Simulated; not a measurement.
# Zn4Th, PBE: a self-consistent calculation at fixed positions

Program: an electronic-structure code (development build), plane waves with its own PAW datasets. The cell is strained, with displaced atoms. It was generated, and needn't be a real material.

## Input

Lengths are in Å, energies in eV and positions fractional. Keys for the starting density, mixing and convergence are left out.

```yaml
crystal:
  lattice:
    - [0.004374, 4.411827, 0.13798]
    - [4.323815, 0.004374, 0.015054]
    - [2.145718, 2.039674, -5.333925]
  atoms:
    - { symbol: Zn, position: [0.412719, 0.389062, 0.203755] }
    - { symbol: Zn, position: [0.621015, 0.630878, 0.736187] }
    - { symbol: Zn, position: [0.769586, 0.204763, 0.496979] }
    - { symbol: Zn, position: [0.252415, 0.730394, 0.491443] }
    - { symbol: Th, position: [0.996063, 0.022982, 0.006943] }
kpoints:
  mp_grid: { grid: [4, 5, 4], shift: [0.0, 0.0, 0.0] }
magnetization:
  spin_polarized: false
scf:
  occupations: { method: fermi_dirac }
  lower_state_search: "off"
hamiltonian:
  pseudopotentials: { kind: paw }
  xc: pbe
basis:
  ecutwfc: 420
```

## Result

- Free energy: -26510.7892 eV per cell, -5302.1578 eV per atom (its zero depends on the PAW datasets)
- Energy extrapolated to zero smearing: -26510.7298 eV per cell
- Valence electrons: 60
- k-points at the start of the run: 42
- Spin: not polarised

Electrons near each atom are the smooth valence density's integral over a sphere (radii in Å: Zn 1.40, Th 1.40). The spheres may overlap, only waves up to 11 Å⁻¹ are summed, and the values aren't ionic charges.

| Atom | Electrons |
|---|---|
| Zn 1 | 11.34 |
| Zn 2 | 11.41 |
| Zn 3 | 11.28 |
| Zn 4 | 11.25 |
| Th 5 | 8.40 |

Long-wave Fourier components of the smooth valence density, as the integral over the cell of the density times exp(-iG·r), in electrons:

| h k l | d, Å | Re | Im |
|---|---|---|---|
| 0 0 1 | 5.402 | -10.9 | -0.73 |
| 1 0 0 | 4.171 | -8.15 | 1.75 |
| 0 1 0 | 4.024 | -6.55 | 0.30 |
| 0 1 1 | 4.005 | -9.89 | -3.30 |
| 1 0 1 | 3.993 | -8.64 | -1.17 |
| 1 1 1 | 3.088 | 4.01 | -3.23 |
| 1 -1 0 | 3.083 | 4.43 | 4.53 |
| 1 0 -1 | 2.878 | 11.1 | -2.20 |
| 0 1 -1 | 2.777 | 11.1 | -3.03 |
| 0 1 2 | 2.758 | 12.4 | 2.32 |
| 1 1 0 | 2.739 | 21.3 | 1.39 |
| 1 -1 -1 | 2.724 | 21.2 | -4.96 |
| 1 0 2 | 2.707 | 14.3 | 2.60 |
| 0 0 2 | 2.701 | 4.24 | -4.85 |

This state isn't known to be the ground state.
